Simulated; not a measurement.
# O2B2Si, PBE: a self-consistent calculation at fixed positions

Program: an electronic-structure code (development build), plane waves with its own PAW datasets. The cell is a crystal's, with a point defect. It was generated, and needn't be a real material.

## Input

Lengths are in Å, energies in eV and positions fractional. Keys for the starting density, mixing and convergence are left out.

```yaml
crystal:
  lattice:
    - [-2.915293, -0.046422, 2.840869]
    - [2.963074, 0.020547, 2.88865]
    - [0.066969, 5.707788, -0.025875]
  atoms:
    - { symbol: O, position: [0.053683, 0.027893, 0.477556] }
    - { symbol: O, position: [0.509445, 0.482848, 0.008332] }
    - { symbol: B, position: [0.011162, 0.941971, 0.004039] }
    - { symbol: B, position: [0.463285, 0.474419, 0.496241] }
    - { symbol: Si, position: [0.04881, 0.401664, 0.751919] }
kpoints:
  mp_grid: { grid: [5, 4, 3], shift: [0.5, 0.0, 0.5] }
magnetization:
  spin_polarized: false
scf:
  occupations: { method: fermi_dirac }
  lower_state_search: "off"
hamiltonian:
  pseudopotentials: { kind: paw }
  xc: pbe
basis:
  ecutwfc: 420
```

## Result

- Free energy: -2068.3942 eV per cell, -413.6788 eV per atom (its zero depends on the PAW datasets)
- Energy extrapolated to zero smearing: -2068.3535 eV per cell
- Valence electrons: 22
- k-points at the start of the run: 31
- Spin: not polarised

Electrons near each atom are the smooth valence density's integral over a sphere (radii in Å: O 0.95, B 1.15, Si 1.40). The spheres may overlap, only waves up to 11 Å⁻¹ are summed, and the values aren't ionic charges.

| Atom | Electrons |
|---|---|
| O 1 | 5.30 |
| O 2 | 5.27 |
| B 3 | 1.86 |
| B 4 | 1.91 |
| Si 5 | 2.81 |

Long-wave Fourier components of the smooth valence density, as its integral over the cell times exp(-iG·r), in electrons:

| h k l | d, Å | Re | Im |
|---|---|---|---|
| 0 0 1 | 5.707 | 0.06 | 1.43 |
| 0 1 0 | 4.137 | -1.65 | -2.17 |
| 1 0 0 | 4.068 | 1.44 | -2.42 |
| 0 1 1 | 3.365 | -6.21 | -0.48 |
| 1 0 -1 | 3.349 | -6.67 | 1.22 |
| 0 1 -1 | 3.334 | -7.24 | 2.33 |
| 1 0 1 | 3.278 | -6.26 | 2.73 |
| 1 -1 0 | 2.938 | 10.0 | -1.05 |
| 1 1 0 | 2.864 | 9.07 | -1.51 |
| 0 0 2 | 2.853 | 9.53 | 0.75 |
| 1 -1 -1 | 2.637 | 0.56 | 0.59 |
| 1 -1 1 | 2.588 | -0.63 | -1.37 |
| 1 1 -1 | 2.570 | 0.67 | 3.04 |
| 1 1 1 | 2.550 | 0.41 | 0.90 |

This state isn't known to be the ground state.
